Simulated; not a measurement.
# Ge4V4Lu4, r2SCAN: a self-consistent calculation at fixed positions

Program: an electronic-structure code (development build), plane waves with its own PAW datasets. The cell is a known structure type with other elements put in, at an estimated volume. It was generated, and needn't be a real material.

## Input

Lengths are in Å, energies in eV and positions fractional. Keys for the starting density, mixing and convergence are left out.

```yaml
crystal:
  lattice:
    - [6.69061947, 0.0, 0.0]
    - [0.0, 4.18759742, 0.0]
    - [0.0, 0.0, 7.44252032]
  atoms:
    - { symbol: Ge, position: [0.788, 0.25, 0.607] }
    - { symbol: Ge, position: [0.712, 0.75, 0.107] }
    - { symbol: Ge, position: [0.288, 0.25, 0.893] }
    - { symbol: Ge, position: [0.212, 0.75, 0.393] }
    - { symbol: V, position: [0.155, 0.25, 0.561] }
    - { symbol: V, position: [0.345, 0.75, 0.061] }
    - { symbol: V, position: [0.655, 0.25, 0.939] }
    - { symbol: V, position: [0.845, 0.75, 0.439] }
    - { symbol: Lu, position: [0.506, 0.25, 0.301] }
    - { symbol: Lu, position: [0.994, 0.75, 0.801] }
    - { symbol: Lu, position: [0.006, 0.25, 0.199] }
    - { symbol: Lu, position: [0.494, 0.75, 0.699] }
kpoints:
  mp_grid: { grid: [3, 4, 3], shift: [0.5, 0.0, 0.0] }
magnetization:
  spin_polarized: false
scf:
  occupations: { method: fermi_dirac, width: 0.0783 }
  lower_state_search: "off"
hamiltonian:
  pseudopotentials: { kind: paw }
  xc: r2scan
basis:
  ecutwfc: 500
```

## Result

- Free energy: -87858.5461 eV per cell, -7321.5455 eV per atom (its zero depends on the PAW datasets)
- Energy extrapolated to zero smearing: -87858.3971 eV per cell
- Valence electrons: 208
- k-points at the start of the run: 12
- Spin: not polarised

Electrons near each atom are the smooth valence density's integral over a sphere (radii in Å: Ge 1.40, V 1.40, Lu 1.40). The spheres may overlap, only waves up to 11 Å⁻¹ are summed, and the values aren't ionic charges.

| Atom | Electrons |
|---|---|
| Ge 1 | 13.45 |
| Ge 2 | 13.45 |
| Ge 3 | 13.45 |
| Ge 4 | 13.45 |
| V 5 | 12.41 |
| V 6 | 12.41 |
| V 7 | 12.41 |
| V 8 | 12.41 |
| Lu 9 | 23.01 |
| Lu 10 | 23.01 |
| Lu 11 | 23.01 |
| Lu 12 | 23.01 |

Long-wave Fourier components of the smooth valence density, as its integral over the cell times exp(-iG·r), in electrons:

| h k l | d, Å | Re | Im |
|---|---|---|---|
| 1 0 1 | 4.976 | -4.72 | 0.00 |
| 1 0 -1 | 4.976 | -4.72 | 0.00 |
| 0 0 2 | 3.721 | -24.1 | 0.00 |
| 0 1 1 | 3.650 | -31.3 | 0.00 |
| 0 1 -1 | 3.650 | 31.3 | 0.00 |
| 2 0 0 | 3.345 | 23.1 | 0.00 |
| 1 0 2 | 3.252 | 16.8 | 0.00 |
| 1 0 -2 | 3.252 | -16.8 | 0.00 |
| 1 1 1 | 3.204 | -4.69 | 0.00 |
| 1 1 -1 | 3.204 | -4.69 | 0.00 |
| 1 -1 1 | 3.204 | 4.69 | 0.00 |
| 1 -1 -1 | 3.204 | 4.69 | 0.00 |
| 2 0 1 | 3.051 | -4.52 | 0.00 |
| 2 0 -1 | 3.051 | 4.52 | 0.00 |

This state isn't known to be the ground state.
